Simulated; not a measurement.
# Ag2Te4Ga2, a composed functional: a self-consistent calculation at fixed positions

Program: an electronic-structure code (development build), plane waves with its own PAW datasets. The cell is strained, with displaced atoms. It was generated, and needn't be a real material.

## Input

Lengths are in Å, energies in eV and positions fractional. Keys for the starting density, mixing and convergence are left out.

```yaml
crystal:
  lattice:
    - [0.03309, 6.343852, -0.081341]
    - [6.343368, 0.03309, 0.106924]
    - [3.086712, 3.265699, -5.945562]
  atoms:
    - { symbol: Ag, position: [0.006908, 0.03122, 0.984713] }
    - { symbol: Ag, position: [0.721522, 0.243814, 0.53475] }
    - { symbol: Te, position: [0.368141, 0.35884, 0.787086] }
    - { symbol: Te, position: [0.639409, 0.132893, 0.246654] }
    - { symbol: Te, position: [0.884518, 0.874047, 0.742228] }
    - { symbol: Te, position: [0.134956, 0.601096, 0.259821] }
    - { symbol: Ga, position: [0.476754, 0.468912, 0.014191] }
    - { symbol: Ga, position: [0.227074, 0.765625, 0.487787] }
kpoints:
  mp_grid: { grid: [3, 3, 3], shift: [0.0, 0.0, 0.5] }
magnetization:
  spin_polarized: false
scf:
  occupations: { method: fermi_dirac }
  lower_state_search: "off"
hamiltonian:
  pseudopotentials: { kind: paw }
  xc: { exchange: { pbe: 0.1, b88: 0.9 }, correlation: lda }
basis:
  ecutwfc: 420
```

## Result

- Free energy: -51208.3924 eV per cell, -6401.0490 eV per atom (its zero depends on the PAW datasets)
- Energy extrapolated to zero smearing: -51208.3914 eV per cell
- Valence electrons: 128
- k-points at the start of the run: 14
- Spin: not polarised

Electrons near each atom are the smooth valence density's integral over a sphere (radii in Å: Ag 1.40, Te 1.40, Ga 1.40). The spheres may overlap, only waves up to 11 Å⁻¹ are summed, and the values aren't ionic charges.

| Atom | Electrons |
|---|---|
| Ag 1 | 18.25 |
| Ag 2 | 18.21 |
| Te 3 | 14.37 |
| Te 4 | 14.23 |
| Te 5 | 14.24 |
| Te 6 | 14.27 |
| Ga 7 | 12.13 |
| Ga 8 | 11.97 |

Long-wave Fourier components of the smooth valence density, as the integral over the cell of the density times exp(-iG·r), in electrons:

| h k l | d, Å | Re | Im |
|---|---|---|---|
| 0 0 1 | 5.954 | 2.25 | 3.05 |
| 0 1 0 | 5.677 | 6.16 | -13.7 |
| 1 0 1 | 5.659 | -0.16 | -6.31 |
| 1 0 0 | 5.538 | 5.28 | 2.05 |
| 0 1 1 | 5.519 | 5.04 | 1.56 |
| 1 1 1 | 4.509 | -0.45 | -0.84 |
| 1 -1 0 | 4.459 | 0.52 | -1.35 |
| 1 -1 1 | 3.644 | 53.8 | 47.0 |
| 1 1 0 | 3.604 | 46.5 | 46.6 |
| 1 1 2 | 3.585 | 43.0 | -42.9 |
| 1 -1 -1 | 3.499 | 44.8 | -34.5 |
| 0 1 -1 | 3.417 | -1.36 | -7.90 |
| 1 0 2 | 3.405 | 14.1 | 3.39 |
| 1 0 -1 | 3.326 | 5.51 | -9.31 |

This state isn't known to be the ground state.
